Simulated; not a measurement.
# Sr2VO2Cl2, r2SCAN with spin-orbit coupling: a self-consistent calculation at fixed positions

Program: an electronic-structure code (development build), plane waves with its own PAW datasets. The cell is a known structure type with other elements put in, at an estimated volume. It was generated, and needn't be a real material.

## Input

Lengths are in Å, energies in eV and positions fractional. Keys for the starting density, mixing and convergence are left out.

```yaml
crystal:
  lattice:
    - [0.0, 4.024189, 0.0]
    - [4.024189, 0.0, 0.0]
    - [2.012094, 2.012094, -7.905633]
  atoms:
    - { symbol: Sr, position: [0.3922, 0.3922, 0.2156] }
    - { symbol: Sr, position: [0.6078, 0.6078, 0.7844] }
    - { symbol: V, position: [0.0, 0.0, 0.0], spin: 2, spin_axis: [-0.7982, 0.33562, 0.50024] }
    - { symbol: O, position: [0.5, 0.0, 0.0] }
    - { symbol: O, position: [0.0, 0.5, 0.0] }
    - { symbol: Cl, position: [0.1832, 0.1832, 0.6336] }
    - { symbol: Cl, position: [0.8168, 0.8168, 0.3664] }
kpoints:
  mp_grid: { grid: [5, 5, 3], shift: [0.5, 0.5, 0.5] }
magnetization:
  noncollinear: true
  spin_orbit: true
scf:
  occupations: { method: fermi_dirac }
hamiltonian:
  pseudopotentials: { kind: paw_fr }
  xc: r2scan
basis:
  ecutwfc: 500
```

## Result

- Free energy: -13334.5082 eV per cell, -1904.9297 eV per atom (its zero depends on the PAW datasets)
- Energy extrapolated to zero smearing: -13334.4751 eV per cell
- Valence electrons: 59
- k-points at the start of the run: 38
- Spin: spinor wavefunctions
- Total spin moment of the cell: about (-2.4, 1.0, 1.5) μB

Electrons near each atom are the smooth valence density's integral over a sphere (radii in Å: Sr 1.40, V 1.40, O 0.95, Cl 1.28). The spheres may overlap, only waves up to 11 Å⁻¹ are summed, and the values aren't ionic charges. The spin moments are the program's own, under a smooth weight round each atom that overlaps its neighbours', so an atom can show some of a neighbour's spin and they needn't add up to the total.

| Atom | Electrons | Spin moment (x, y, z), μB |
|---|---|---|
| Sr 1 | 8.05 | -0.02, 0.01, 0.01 |
| Sr 2 | 8.05 | -0.02, 0.01, 0.01 |
| V 3 | 12.60 | -1.79, 0.75, 1.12 |
| O 4 | 5.75 | -0.15, 0.06, 0.09 |
| O 5 | 5.75 | -0.15, 0.06, 0.09 |
| Cl 6 | 6.27 | -0.04, 0.02, 0.03 |
| Cl 7 | 6.27 | -0.04, 0.02, 0.03 |

Long-wave Fourier components of the smooth valence density, as its integral over the cell times exp(-iG·r), in electrons:

| h k l | d, Å | Re | Im |
|---|---|---|---|
| 0 0 1 | 7.906 | 18.9 | 0.00 |
| 0 0 2 | 3.953 | 8.25 | 0.00 |
| 0 1 0 | 3.900 | 4.27 | 0.00 |
| 1 0 0 | 3.900 | 4.27 | 0.00 |
| 0 1 1 | 3.900 | 4.27 | 0.00 |
| 1 0 1 | 3.900 | 4.27 | 0.00 |
| 0 1 -1 | 3.198 | 5.77 | 0.00 |
| 1 0 -1 | 3.198 | 5.77 | 0.00 |
| 0 1 2 | 3.198 | 5.77 | 0.00 |
| 1 0 2 | 3.198 | 5.77 | 0.00 |
| 1 -1 0 | 2.845 | 14.5 | 0.00 |
| 1 1 1 | 2.845 | 14.5 | 0.00 |
| 1 1 0 | 2.677 | -2.90 | 0.00 |
| 1 -1 1 | 2.677 | -2.90 | 0.00 |

This state isn't known to be the ground state.
